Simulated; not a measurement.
# AlLi2, PBE: a self-consistent calculation at fixed positions

Program: an electronic-structure code (development build), plane waves with its own PAW datasets. The cell is a crystal's, with a point defect. It was generated, and needn't be a real material.

## Input

Lengths are in Å, energies in eV and positions fractional. Keys for the starting density, mixing and convergence are left out.

```yaml
crystal:
  lattice:
    - [0.076202, 2.893782, 3.086742]
    - [3.018876, -0.019971, 3.182914]
    - [3.068788, 3.039867, -0.069883]
  atoms:
    - { symbol: Al, position: [0.017801, 0.004173, 0.997321] }
    - { symbol: Li, position: [0.523091, 0.496326, 0.487304] }
    - { symbol: Li, position: [0.216064, 0.273949, 0.269184] }
kpoints:
  mp_grid: { grid: [5, 5, 5], shift: [0.0, 0.5, 0.0] }
magnetization:
  spin_polarized: false
scf:
  occupations: { method: fermi_dirac }
  lower_state_search: "off"
hamiltonian:
  pseudopotentials: { kind: paw }
  xc: pbe
basis:
  ecutwfc: 420
```

## Result

- Free energy: -945.9924 eV per cell, -315.3308 eV per atom (its zero depends on the PAW datasets)
- Energy extrapolated to zero smearing: -945.9662 eV per cell
- Valence electrons: 9
- k-points at the start of the run: 63
- Spin: not polarised

Electrons near each atom are the smooth valence density's integral over a sphere (radii in Å: Al 1.40, Li 1.40). The spheres may overlap, only waves up to 11 Å⁻¹ are summed, and the values aren't ionic charges.

| Atom | Electrons |
|---|---|
| Al 1 | 1.81 |
| Li 2 | 2.63 |
| Li 3 | 2.87 |

Long-wave Fourier components of the smooth valence density, as its integral over the cell times exp(-iG·r), in electrons:

| h k l | d, Å | Re | Im |
|---|---|---|---|
| 0 0 1 | 3.622 | -1.37 | -2.15 |
| 0 1 0 | 3.537 | -1.48 | -2.03 |
| 1 1 1 | 3.515 | -1.06 | 1.95 |
| 1 0 0 | 3.395 | -0.77 | -1.70 |
| 1 1 0 | 3.166 | 0.52 | -0.42 |
| 0 1 1 | 3.004 | 0.44 | 0.67 |
| 1 0 1 | 2.972 | 0.35 | -0.33 |
| 0 1 -1 | 2.228 | 3.06 | -0.13 |
| 1 2 1 | 2.190 | 3.00 | -0.34 |
| 1 0 -1 | 2.168 | 2.93 | 0.16 |
| 1 1 2 | 2.159 | 2.99 | -0.21 |
| 2 1 1 | 2.110 | 2.97 | -0.04 |
| 1 -1 0 | 2.069 | 2.85 | 0.29 |
| 1 1 -1 | 1.921 | -1.28 | -1.10 |

This state isn't known to be the ground state.
